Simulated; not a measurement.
# Sb4Ag2Ce2, PBE: a self-consistent calculation at fixed positions

Program: an electronic-structure code (development build), plane waves with its own PAW datasets. The cell matches entry 1509191 of the Crystallography Open Database, at 0.963 times its volume per atom.

## Input

Lengths are in Å, energies in eV and positions fractional. Keys for the starting density, mixing and convergence are left out.

```yaml
crystal:
  lattice:
    - [4.30984745, 0.0, 0.0]
    - [0.0, 4.30984745, 0.0]
    - [0.0, 0.0, 10.58870887]
  atoms:
    - { symbol: Sb, position: [0.75, 0.25, 0.0] }
    - { symbol: Sb, position: [0.25, 0.75, 0.0] }
    - { symbol: Ag, position: [0.75, 0.25, 0.5] }
    - { symbol: Ag, position: [0.25, 0.75, 0.5] }
    - { symbol: Sb, position: [0.25, 0.25, 0.67363] }
    - { symbol: Sb, position: [0.75, 0.75, 0.32637] }
    - { symbol: Ce, position: [0.25, 0.25, 0.23788], spin: 1.0 }
    - { symbol: Ce, position: [0.75, 0.75, 0.76212], spin: -1.0 }
kpoints:
  mp_grid: { grid: [4, 4, 2], shift: [0.5, 0.5, 0.5] }
magnetization:
  spin_polarized: true
scf:
  occupations: { method: fermi_dirac }
hamiltonian:
  pseudopotentials: { kind: paw }
  xc: pbe
basis:
  ecutwfc: 420
```

## Result

- Free energy: -54275.6309 eV per cell, -6784.4539 eV per atom (its zero depends on the PAW datasets)
- Energy extrapolated to zero smearing: -54275.4428 eV per cell
- Valence electrons: 122
- k-points at the start of the run: 3
- Spin: collinear
- Total spin moment of the cell: about 0.0 μB

Electrons near each atom are the smooth valence density's integral over a sphere (radii in Å: Sb 1.40, Ag 1.40, Ce 1.40). The spheres may overlap, only waves up to 11 Å⁻¹ are summed, and the values aren't ionic charges. The spin moments are the program's own, from other spheres that don't overlap.

| Atom | Electrons | Spin moment, μB |
|---|---|---|
| Sb 1 | 13.15 | 0.00 |
| Sb 2 | 13.15 | 0.00 |
| Ag 3 | 18.14 | 0.00 |
| Ag 4 | 18.14 | 0.00 |
| Sb 5 | 13.26 | 0.01 |
| Sb 6 | 13.26 | -0.01 |
| Ce 7 | 9.35 | 0.68 |
| Ce 8 | 9.35 | -0.67 |

Long-wave Fourier components of the smooth valence density, as its integral over the cell times exp(-iG·r), in electrons:

| h k l | d, Å | Re | Im |
|---|---|---|---|
| 0 0 1 | 10.589 | -19.6 | 0.00 |
| 0 0 2 | 5.294 | 26.5 | 0.00 |
| 0 1 1 | 3.992 | 5.93 | 0.00 |
| 0 1 -1 | 3.992 | -5.93 | 0.00 |
| 1 0 1 | 3.992 | 5.93 | 0.00 |
| 1 0 -1 | 3.992 | -5.93 | 0.00 |
| 0 0 3 | 3.530 | 9.27 | 0.00 |
| 0 1 2 | 3.342 | -17.5 | 0.00 |
| 0 1 -2 | 3.342 | 17.5 | 0.00 |
| 1 0 2 | 3.342 | -17.5 | 0.00 |
| 1 0 -2 | 3.342 | 17.5 | 0.00 |
| 1 1 0 | 3.047 | 16.3 | 0.00 |
| 1 -1 0 | 3.047 | -16.3 | 0.00 |
| 1 1 1 | 2.929 | -0.03 | 0.00 |

This state isn't known to be the ground state. An open f shell has many self-consistent states, and a run often ends in a higher one.
